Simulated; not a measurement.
# Ti2N2Cl2, PBE: a self-consistent calculation at fixed positions

Program: an electronic-structure code (development build), plane waves with its own PAW datasets. The cell is a known structure type with other elements put in, at an estimated volume. It was generated, and needn't be a real material.

## Input

Lengths are in Å, energies in eV and positions fractional. Keys for the starting density, mixing and convergence are left out.

```yaml
crystal:
  lattice:
    - [3.818981, 0.0, 0.0]
    - [0.0, 3.25688, 0.0]
    - [0.0, 0.0, 8.102813]
  atoms:
    - { symbol: Ti, position: [0.0, 0.5, 0.08] }
    - { symbol: Ti, position: [0.5, 0.0, 0.92] }
    - { symbol: "N", position: [0.0, 0.0, 0.95] }
    - { symbol: "N", position: [0.5, 0.5, 0.05] }
    - { symbol: Cl, position: [0.0, 0.0, 0.33] }
    - { symbol: Cl, position: [0.5, 0.5, 0.67] }
kpoints:
  mp_grid: { grid: [5, 6, 3], shift: [0.0, 0.5, 0.5] }
magnetization:
  spin_polarized: false
scf:
  occupations: { method: fermi_dirac }
  lower_state_search: "off"
hamiltonian:
  pseudopotentials: { kind: paw }
  xc: pbe
total_charge: -1
basis:
  ecutwfc: 420
```

## Result

- Free energy: -7927.3168 eV per cell, -1321.2195 eV per atom (its zero depends on the PAW datasets)
- Energy extrapolated to zero smearing: -7927.2755 eV per cell
- Valence electrons: 49
- k-points at the start of the run: 18
- Spin: not polarised

Electrons near each atom are the smooth valence density's integral over a sphere (radii in Å: Ti 1.40, N 1.02, Cl 1.28). The spheres may overlap, only waves up to 11 Å⁻¹ are summed, and the values aren't ionic charges.

| Atom | Electrons |
|---|---|
| Ti 1 | 12.14 |
| Ti 2 | 12.14 |
| N 3 | 5.20 |
| N 4 | 5.20 |
| Cl 5 | 6.29 |
| Cl 6 | 6.29 |

Long-wave Fourier components of the smooth valence density, as its integral over the cell times exp(-iG·r), in electrons:

| h k l | d, Å | Re | Im |
|---|---|---|---|
| 0 0 1 | 8.103 | 22.2 | 0.00 |
| 0 0 2 | 4.051 | 11.1 | 0.00 |
| 1 0 1 | 3.454 | 0.00 | -12.6 |
| 1 0 -1 | 3.454 | 0.00 | 12.6 |
| 0 1 1 | 3.022 | 0.00 | 2.88 |
| 0 1 -1 | 3.022 | 0.00 | -2.88 |
| 1 0 2 | 2.779 | 0.00 | -2.43 |
| 1 0 -2 | 2.779 | 0.00 | 2.43 |
| 0 0 3 | 2.701 | 10.8 | 0.00 |
| 0 1 2 | 2.538 | 0.00 | 18.7 |
| 0 1 -2 | 2.538 | 0.00 | -18.7 |
| 1 1 0 | 2.478 | -1.39 | 0.00 |
| 1 -1 0 | 2.478 | -1.39 | 0.00 |
| 1 1 1 | 2.370 | -7.23 | 0.00 |

This state isn't known to be the ground state.
